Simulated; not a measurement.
# LiBC4N4, a composed functional: a self-consistent calculation at fixed positions

Program: an electronic-structure code (development build), plane waves with its own PAW datasets. The cell matches entry 4308584 of the Crystallography Open Database, at 1.047 times its volume per atom.

## Input

Lengths are in Å, energies in eV and positions fractional. Keys for the starting density, mixing and convergence are left out.

```yaml
crystal:
  lattice:
    - [5.565802, 0.0, 0.0]
    - [0.0, 5.565802, 0.0]
    - [0.0, 0.0, 5.565802]
  atoms:
    - { symbol: Li, position: [0.5, 0.5, 0.5] }
    - { symbol: B, position: [0.0, 0.0, 0.0] }
    - { symbol: C, position: [0.83314, 0.16686, 0.16686] }
    - { symbol: C, position: [0.16686, 0.16686, 0.83314] }
    - { symbol: C, position: [0.16686, 0.83314, 0.16686] }
    - { symbol: C, position: [0.83314, 0.83314, 0.83314] }
    - { symbol: "N", position: [0.7129, 0.2871, 0.2871] }
    - { symbol: "N", position: [0.2871, 0.2871, 0.7129] }
    - { symbol: "N", position: [0.2871, 0.7129, 0.2871] }
    - { symbol: "N", position: [0.7129, 0.7129, 0.7129] }
kpoints:
  mp_grid: { grid: [3, 3, 3], shift: [0.5, 0.5, 0.5] }
magnetization:
  spin_polarized: false
scf:
  occupations: { method: fermi_dirac, width: 0.0175 }
  lower_state_search: "off"
hamiltonian:
  pseudopotentials: { kind: paw }
  xc: { exchange: pbe, correlation: none }
basis:
  ecutwfc: 420
```

## Result

- Free energy: -2848.2067 eV per cell, -284.8207 eV per atom (its zero depends on the PAW datasets)
- Energy extrapolated to zero smearing: -2848.2067 eV per cell
- Valence electrons: 42
- k-points at the start of the run: 4
- Spin: not polarised

Electrons near each atom are the smooth valence density's integral over a sphere (radii in Å: Li 1.40, B 1.15, C 1.06, N 1.02). The spheres may overlap, only waves up to 11 Å⁻¹ are summed, and the values aren't ionic charges.

| Atom | Electrons |
|---|---|
| Li 1 | 3.19 |
| B 2 | 3.79 |
| C 3 | 4.72 |
| C 4 | 4.72 |
| C 5 | 4.72 |
| C 6 | 4.72 |
| N 7 | 5.26 |
| N 8 | 5.26 |
| N 9 | 5.26 |
| N 10 | 5.26 |

Long-wave Fourier components of the smooth valence density, as its integral over the cell times exp(-iG·r), in electrons:

| h k l | d, Å | Re | Im |
|---|---|---|---|
| 0 0 1 | 5.566 | 2.24 | 0.00 |
| 0 1 0 | 5.566 | 2.24 | 0.00 |
| 1 0 0 | 5.566 | 2.24 | 0.00 |
| 0 1 1 | 3.936 | 7.59 | 0.00 |
| 0 1 -1 | 3.936 | 7.59 | 0.00 |
| 1 0 1 | 3.936 | 7.59 | 0.00 |
| 1 0 -1 | 3.936 | 7.59 | 0.00 |
| 1 1 0 | 3.936 | 7.59 | 0.00 |
| 1 -1 0 | 3.936 | 7.59 | 0.00 |
| 1 1 1 | 3.213 | 0.61 | -19.3 |
| 1 1 -1 | 3.213 | 0.61 | 19.3 |
| 1 -1 1 | 3.213 | 0.61 | 19.3 |
| 1 -1 -1 | 3.213 | 0.61 | -19.3 |
| 0 0 2 | 2.783 | -12.2 | 0.00 |

This state isn't known to be the ground state.
